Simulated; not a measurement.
# Mn2Li4O6, PBE +U: a self-consistent calculation at fixed positions

Program: an electronic-structure code (development build), plane waves with its own PAW datasets. The cell matches entry 1514066 of the Crystallography Open Database, at 0.989 times its volume per atom.

## Input

Lengths are in Å, energies in eV and positions fractional. Keys for the starting density, mixing and convergence are left out.

```yaml
crystal:
  lattice:
    - [2.44904285, 4.23723365, 0.0]
    - [2.44904285, -4.23723365, 0.0]
    - [1.65644878, 0.0, -4.71004646]
  atoms:
    - { symbol: Mn, position: [0.1661, 0.8339, 0.0] }
    - { symbol: Mn, position: [0.8339, 0.1661, 0.0] }
    - { symbol: Li, position: [0.5, 0.5, 0.0] }
    - { symbol: Li, position: [0.0, 0.0, 0.5] }
    - { symbol: Li, position: [0.6617, 0.3383, 0.5] }
    - { symbol: Li, position: [0.3383, 0.6617, 0.5] }
    - { symbol: O, position: [0.219, 0.219, 0.774] }
    - { symbol: O, position: [0.781, 0.781, 0.226] }
    - { symbol: O, position: [0.5771, 0.9295, 0.7769] }
    - { symbol: O, position: [0.0705, 0.4229, 0.2231] }
    - { symbol: O, position: [0.4229, 0.0705, 0.2231] }
    - { symbol: O, position: [0.9295, 0.5771, 0.7769] }
kpoints:
  mp_grid: { grid: [5, 5, 4], shift: [0.5, 0.5, 0.5] }
magnetization:
  spin_polarized: true
scf:
  occupations: { method: methfessel_paxton, width: 0.0507 }
hamiltonian:
  pseudopotentials: { kind: paw }
  xc: pbe
  hubbard:
    projectors: all-electron-ortho-atomic
    sites: [{ species: Mn, l: d, u_eff: 6.77 }]
total_charge: 1
basis:
  ecutwfc: 420
```

## Result

- Free energy: -12028.9579 eV per cell, -1002.4132 eV per atom (its zero depends on the PAW datasets)
- Energy extrapolated to zero smearing: -12028.9578 eV per cell
- Valence electrons: 77
- k-points at the start of the run: 50 (the crystal's symmetry wasn't imposed)
- Spin: collinear
- Total spin moment of the cell: about 5.0 μB

Electrons near each atom are the smooth valence density's integral over a sphere (radii in Å: Mn 1.40, Li 1.40, O 0.95). The spheres may overlap, only waves up to 11 Å⁻¹ are summed, and the values aren't ionic charges. The spin moments are the program's own, from other spheres that don't overlap.

| Atom | Electrons | Spin moment, μB |
|---|---|---|
| Mn 1 | 15.78 | 2.94 |
| Mn 2 | 15.78 | 2.94 |
| Li 3 | 3.84 | 0.00 |
| Li 4 | 3.50 | 0.00 |
| Li 5 | 3.41 | 0.00 |
| Li 6 | 3.41 | 0.00 |
| O 7 | 5.70 | -0.25 |
| O 8 | 5.70 | -0.25 |
| O 9 | 5.68 | -0.29 |
| O 10 | 5.68 | -0.29 |
| O 11 | 5.68 | -0.29 |
| O 12 | 5.68 | -0.29 |

Long-wave Fourier components of the smooth valence density, as its integral over the cell times exp(-iG·r), in electrons:

| h k l | d, Å | Re | Im |
|---|---|---|---|
| 0 0 1 | 4.710 | 25.4 | 0.00 |
| 1 -1 0 | 4.237 | -11.4 | 0.00 |
| 0 1 0 | 4.057 | 11.7 | 0.00 |
| 1 0 0 | 4.057 | 11.7 | 0.00 |
| 0 1 1 | 3.643 | 10.5 | 0.00 |
| 1 0 1 | 3.643 | 10.5 | 0.00 |
| 1 -1 1 | 3.150 | -9.00 | 0.00 |
| 1 -1 -1 | 3.150 | -9.00 | 0.00 |
| 0 1 -1 | 2.708 | 7.35 | 0.00 |
| 1 0 -1 | 2.708 | 7.35 | 0.00 |
| 1 1 1 | 2.415 | 12.8 | 0.00 |
| 1 -2 0 | 2.410 | -13.0 | 0.00 |
| 2 -1 0 | 2.410 | -13.0 | 0.00 |
| 0 1 2 | 2.356 | 5.36 | 0.00 |

This state isn't known to be the ground state.
